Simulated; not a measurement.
# B2SmAg2, PBE: a self-consistent calculation at fixed positions

Program: an electronic-structure code (development build), plane waves with its own PAW datasets. The cell is a known structure type with other elements put in, then strained and with its atoms displaced. It was generated, and needn't be a real material.

## Input

Lengths are in Å, energies in eV and positions fractional. Keys for the starting density, mixing and convergence are left out.

```yaml
crystal:
  lattice:
    - [-0.146762, 3.885744, 0.069213]
    - [3.933916, -0.146762, 0.063353]
    - [1.812354, 1.780755, -5.083041]
  atoms:
    - { symbol: B, position: [0.373423, 0.388815, 0.241008] }
    - { symbol: B, position: [0.633208, 0.639658, 0.747695] }
    - { symbol: Sm, position: [0.019768, 0.010564, 0.985767] }
    - { symbol: Ag, position: [0.772536, 0.25737, 0.496788] }
    - { symbol: Ag, position: [0.248097, 0.74827, 0.498027] }
kpoints:
  mp_grid: { grid: [5, 5, 4], shift: [0.5, 0.5, 0.5] }
magnetization:
  spin_polarized: false
scf:
  occupations: { method: fermi_dirac }
  lower_state_search: "off"
hamiltonian:
  pseudopotentials: { kind: paw }
  xc: pbe
basis:
  ecutwfc: 420
```

## Result

- Free energy: -23730.9880 eV per cell, -4746.1976 eV per atom (its zero depends on the PAW datasets)
- Energy extrapolated to zero smearing: -23730.5954 eV per cell
- Valence electrons: 60
- k-points at the start of the run: 50
- Spin: not polarised

Electrons near each atom are the smooth valence density's integral over a sphere (radii in Å: B 1.15, Sm 1.40, Ag 1.40). The spheres may overlap, only waves up to 11 Å⁻¹ are summed, and the values aren't ionic charges.

| Atom | Electrons |
|---|---|
| B 1 | 2.48 |
| B 2 | 2.51 |
| Sm 3 | 13.65 |
| Ag 4 | 18.41 |
| Ag 5 | 18.41 |

Long-wave Fourier components of the smooth valence density, as its integral over the cell times exp(-iG·r), in electrons:

| h k l | d, Å | Re | Im |
|---|---|---|---|
| 0 0 1 | 5.145 | -20.0 | 0.60 |
| 0 1 0 | 3.708 | 6.98 | -0.44 |
| 1 0 0 | 3.672 | 9.96 | -1.37 |
| 0 1 1 | 3.626 | 8.34 | 0.37 |
| 1 0 1 | 3.584 | 5.45 | -0.30 |
| 1 -1 0 | 2.868 | -13.6 | 0.85 |
| 1 1 1 | 2.659 | -13.1 | 0.59 |
| 0 1 -1 | 2.627 | 9.56 | -1.36 |
| 1 0 -1 | 2.617 | 6.94 | -1.52 |
| 0 0 2 | 2.572 | 27.2 | 1.88 |
| 0 1 2 | 2.540 | 7.94 | 0.77 |
| 1 0 2 | 2.523 | 9.81 | 0.40 |
| 1 -1 -1 | 2.508 | 28.6 | -2.42 |
| 1 -1 1 | 2.503 | 28.7 | -0.43 |

This state isn't known to be the ground state.
